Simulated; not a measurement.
# CdO2Te, PBE: a self-consistent calculation at fixed positions

Program: an electronic-structure code (development build), plane waves with its own PAW datasets. The system is an isolated atom, molecule or cluster in a periodic box.

## Input

Lengths are in Å, energies in eV and positions fractional. Keys for the starting density, mixing and convergence are left out.

```yaml
crystal:
  lattice:
    - [13.701488, 0.0, 0.0]
    - [0.0, 13.229867, 0.0]
    - [0.0, 0.0, 13.748274]
  atoms:
    - { symbol: Cd, position: [0.541150397, 0.421440548, 0.59445073] }
    - { symbol: O, position: [0.593065929, 0.500595759, 0.470116567] }
    - { symbol: Te, position: [0.507455844, 0.578559452, 0.40554927] }
    - { symbol: O, position: [0.406934071, 0.577041636, 0.487001624] }
kpoints:
  mp_grid: { grid: [1, 1, 1], shift: [0.0, 0.0, 0.0] }
magnetization:
  spin_polarized: false
scf:
  occupations: { method: gaussian, width: 0.0372 }
  lower_state_search: "off"
hamiltonian:
  pseudopotentials: { kind: paw }
  xc: pbe
basis:
  ecutwfc: 420
```

## Result

- Free energy: -16364.0733 eV per cell, -4091.0183 eV per atom (its zero depends on the PAW datasets)
- Energy extrapolated to zero smearing: -16364.0660 eV per cell
- Valence electrons: 48
- k-points at the start of the run: 1
- Spin: not polarised

Electrons near each atom are the smooth valence density's integral over a sphere (radii in Å: Cd 1.40, O 0.95, Te 1.40). The spheres may overlap, only waves up to 11 Å⁻¹ are summed, and the values aren't ionic charges.

| Atom | Electrons |
|---|---|
| Cd 1 | 18.63 |
| O 2 | 5.72 |
| Te 3 | 14.87 |
| O 4 | 5.65 |

Long-wave Fourier components of the smooth valence density, as its integral over the cell times exp(-iG·r), in electrons:

| h k l | d, Å | Re | Im |
|---|---|---|---|
| 0 0 1 | 13.748 | -40.8 | 0.83 |
| 1 0 0 | 13.701 | -44.1 | 5.62 |
| 0 1 0 | 13.230 | -41.9 | 0.78 |
| 1 0 1 | 9.705 | 35.3 | -5.30 |
| 1 0 -1 | 9.705 | 39.3 | -3.70 |
| 0 1 1 | 9.533 | 45.0 | -1.70 |
| 0 1 -1 | 9.533 | 26.6 | -0.53 |
| 1 1 0 | 9.517 | 42.0 | -5.74 |
| 1 -1 0 | 9.517 | 34.9 | -4.68 |
| 1 1 1 | 7.825 | -42.9 | 6.97 |
| 1 1 -1 | 7.825 | -28.7 | 3.15 |
| 1 -1 1 | 7.825 | -19.2 | 2.71 |
| 1 -1 -1 | 7.825 | -39.9 | 4.16 |
| 0 0 2 | 6.874 | 23.2 | -1.00 |

This state isn't known to be the ground state.
